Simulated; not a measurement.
# Os, PBE: a self-consistent calculation at fixed positions

Program: an electronic-structure code (development build), plane waves with its own PAW datasets. The cell is a known structure type with other elements put in, at an estimated volume. It was generated, and needn't be a real material.

## Input

Lengths are in Å, energies in eV and positions fractional. Keys for the starting density, mixing and convergence are left out.

```yaml
crystal:
  lattice:
    - [-1.579211, 1.579211, 1.579211]
    - [1.579211, -1.579211, 1.579211]
    - [1.579211, 1.579211, -1.579211]
  atoms:
    - { symbol: Os, position: [0.0, 0.0, 0.0] }
kpoints:
  mp_grid: { grid: [8, 8, 8], shift: [0.5, 0.5, 0.5] }
magnetization:
  spin_polarized: false
scf:
  occupations: { method: fermi_dirac }
  lower_state_search: "off"
hamiltonian:
  pseudopotentials: { kind: paw }
  xc: pbe
basis:
  ecutwfc: 420
```

## Result

- Free energy: -11383.5963 eV per cell, -11383.5963 eV per atom (its zero depends on the PAW datasets)
- Energy extrapolated to zero smearing: -11383.5652 eV per cell
- Valence electrons: 16
- k-points at the start of the run: 26
- Spin: not polarised

Electrons near each atom are the smooth valence density's integral over a sphere (radii in Å: Os 1.40). The spheres may overlap, only waves up to 11 Å⁻¹ are summed, and the values aren't ionic charges.

| Atom | Electrons |
|---|---|
| Os 1 | 14.81 |

Long-wave Fourier components of the smooth valence density, as its integral over the cell times exp(-iG·r), in electrons:

| h k l | d, Å | Re | Im |
|---|---|---|---|
| 0 0 1 | 2.233 | 6.12 | 0.00 |
| 0 1 0 | 2.233 | 6.12 | 0.00 |
| 0 1 -1 | 2.233 | 6.12 | 0.00 |
| 1 0 0 | 2.233 | 6.12 | 0.00 |
| 1 0 -1 | 2.233 | 6.12 | 0.00 |
| 1 -1 0 | 2.233 | 6.12 | 0.00 |
| 1 1 -1 | 1.579 | 2.97 | 0.00 |
| 1 -1 1 | 1.579 | 2.97 | 0.00 |
| 1 -1 -1 | 1.579 | 2.97 | 0.00 |
| 0 1 1 | 1.289 | 1.54 | 0.00 |
| 0 1 -2 | 1.289 | 1.54 | 0.00 |
| 0 2 -1 | 1.289 | 1.54 | 0.00 |
| 1 0 1 | 1.289 | 1.54 | 0.00 |
| 1 0 -2 | 1.289 | 1.54 | 0.00 |

This state isn't known to be the ground state.
